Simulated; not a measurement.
# Li4Zn2Sn2Se8, PBE: a self-consistent calculation at fixed positions

Program: an electronic-structure code (development build), plane waves with its own PAW datasets. The cell matches entry 7035178 of the Crystallography Open Database, at 1.042 times its volume per atom.

## Input

Lengths are in Å, energies in eV and positions fractional. Keys for the starting density, mixing and convergence are left out.

```yaml
crystal:
  lattice:
    - [6.776413, 0.0, 0.0]
    - [0.0, 7.126648, 0.0]
    - [-0.007359, 0.0, 8.43747]
  atoms:
    - { symbol: Li, position: [0.375, 0.159, 0.358] }
    - { symbol: Li, position: [0.875, 0.841, 0.858] }
    - { symbol: Li, position: [0.371, 0.6693, 0.092] }
    - { symbol: Li, position: [0.871, 0.3307, 0.592] }
    - { symbol: Zn, position: [0.36664, 0.67509, 0.61002] }
    - { symbol: Zn, position: [0.86664, 0.32491, 0.11002] }
    - { symbol: Sn, position: [0.86643, 0.82667, 0.35889] }
    - { symbol: Sn, position: [0.36643, 0.17333, 0.85889] }
    - { symbol: Se, position: [0.48956, 0.8181, 0.36109] }
    - { symbol: Se, position: [0.98956, 0.1819, 0.86109] }
    - { symbol: Se, position: [0.48933, 0.343, 0.61073] }
    - { symbol: Se, position: [0.98933, 0.657, 0.11073] }
    - { symbol: Se, position: [0.48955, 0.83501, 0.8544] }
    - { symbol: Se, position: [0.98955, 0.16499, 0.3544] }
    - { symbol: Se, position: [0.997, 0.67102, 0.60871] }
    - { symbol: Se, position: [0.497, 0.32898, 0.10871] }
kpoints:
  mp_grid: { grid: [3, 3, 2], shift: [0.5, 0.0, 0.0] }
magnetization:
  spin_polarized: false
scf:
  occupations: { method: fermi_dirac }
  lower_state_search: "off"
hamiltonian:
  pseudopotentials: { kind: paw }
  xc: pbe
basis:
  ecutwfc: 420
```

## Result

- Free energy: -63270.9196 eV per cell, -3954.4325 eV per atom (its zero depends on the PAW datasets)
- Energy extrapolated to zero smearing: -63270.9196 eV per cell
- Valence electrons: 192
- k-points at the start of the run: 8
- Spin: not polarised

Electrons near each atom are the smooth valence density's integral over a sphere (radii in Å: Li 1.40, Zn 1.40, Sn 1.40, Se 1.40). The spheres may overlap, only waves up to 11 Å⁻¹ are summed, and the values aren't ionic charges.

| Atom | Electrons |
|---|---|
| Li 1 | 2.75 |
| Li 2 | 2.75 |
| Li 3 | 2.79 |
| Li 4 | 2.79 |
| Zn 5 | 11.27 |
| Zn 6 | 11.27 |
| Sn 7 | 12.31 |
| Sn 8 | 12.31 |
| Se 9 | 15.09 |
| Se 10 | 15.09 |
| Se 11 | 15.07 |
| Se 12 | 15.07 |
| Se 13 | 15.10 |
| Se 14 | 15.10 |
| Se 15 | 15.10 |
| Se 16 | 15.10 |

Long-wave Fourier components of the smooth valence density, as the integral over the cell of the density times exp(-iG·r), in electrons:

| h k l | d, Å | Re | Im |
|---|---|---|---|
| 0 1 0 | 7.127 | -1.37 | 0.00 |
| 0 1 1 | 5.444 | 2.70 | -23.9 |
| 0 1 -1 | 5.444 | -2.70 | -23.9 |
| 1 0 -1 | 5.286 | -18.0 | 18.7 |
| 1 0 1 | 5.281 | 20.4 | -15.4 |
| 1 1 0 | 4.911 | 0.48 | -0.83 |
| 1 -1 0 | 4.911 | -0.48 | 0.83 |
| 1 1 -1 | 4.245 | -9.25 | -6.42 |
| 1 -1 -1 | 4.245 | -9.25 | -6.42 |
| 1 1 1 | 4.243 | -8.21 | -9.30 |
| 1 -1 1 | 4.243 | -8.21 | -9.30 |
| 0 0 2 | 4.219 | -0.83 | 0.57 |
| 0 1 2 | 3.630 | -14.2 | 67.2 |
| 0 1 -2 | 3.630 | -14.2 | -67.2 |

This state isn't known to be the ground state.
